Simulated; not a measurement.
# Pr2O2I2, PBE: a self-consistent calculation at fixed positions

Program: an electronic-structure code (development build), plane waves with its own PAW datasets. The cell matches entry 1530611 of the Crystallography Open Database, at 1.034 times its volume per atom.

## Input

Lengths are in Å, energies in eV and positions fractional. Keys for the starting density, mixing and convergence are left out.

```yaml
crystal:
  lattice:
    - [4.131687, 0.0, 0.0]
    - [0.0, 4.131687, 0.0]
    - [0.0, 0.0, 9.264443]
  atoms:
    - { symbol: Pr, position: [0.0, 0.5, 0.131] }
    - { symbol: Pr, position: [0.5, 0.0, 0.869] }
    - { symbol: O, position: [0.0, 0.0, 0.0] }
    - { symbol: O, position: [0.5, 0.5, 0.0] }
    - { symbol: I, position: [0.0, 0.5, 0.672] }
    - { symbol: I, position: [0.5, 0.0, 0.328] }
kpoints:
  mp_grid: { grid: [4, 4, 2], shift: [0.0, 0.0, 0.5] }
magnetization:
  spin_polarized: false
scf:
  occupations: { method: fermi_dirac }
  lower_state_search: "off"
hamiltonian:
  pseudopotentials: { kind: paw }
  xc: pbe
basis:
  ecutwfc: 420
```

## Result

- Free energy: -30039.5561 eV per cell, -5006.5927 eV per atom (its zero depends on the PAW datasets)
- Energy extrapolated to zero smearing: -30039.0644 eV per cell
- Valence electrons: 72
- k-points at the start of the run: 6
- Spin: not polarised

Electrons near each atom are the smooth valence density's integral over a sphere (radii in Å: Pr 1.40, O 0.95, I 1.40). The spheres may overlap, only waves up to 11 Å⁻¹ are summed, and the values aren't ionic charges.

| Atom | Electrons |
|---|---|
| Pr 1 | 10.40 |
| Pr 2 | 10.40 |
| O 3 | 5.66 |
| O 4 | 5.66 |
| I 5 | 15.12 |
| I 6 | 15.12 |

Long-wave Fourier components of the smooth valence density, as its integral over the cell times exp(-iG·r), in electrons:

| h k l | d, Å | Re | Im |
|---|---|---|---|
| 0 0 1 | 9.264 | 12.5 | 0.00 |
| 0 0 2 | 4.632 | -5.30 | 0.00 |
| 0 1 1 | 3.773 | 0.00 | -10.6 |
| 0 1 -1 | 3.773 | 0.00 | 10.6 |
| 1 0 1 | 3.773 | 0.00 | 10.6 |
| 1 0 -1 | 3.773 | 0.00 | -10.6 |
| 0 0 3 | 3.088 | 20.6 | 0.00 |
| 0 1 2 | 3.083 | 0.00 | 28.9 |
| 0 1 -2 | 3.083 | 0.00 | -28.9 |
| 1 0 2 | 3.083 | 0.00 | -28.9 |
| 1 0 -2 | 3.083 | 0.00 | 28.9 |
| 1 1 0 | 2.921 | -21.6 | 0.00 |
| 1 -1 0 | 2.921 | -21.6 | 0.00 |
| 1 1 1 | 2.786 | 10.6 | 0.00 |

This state isn't known to be the ground state.
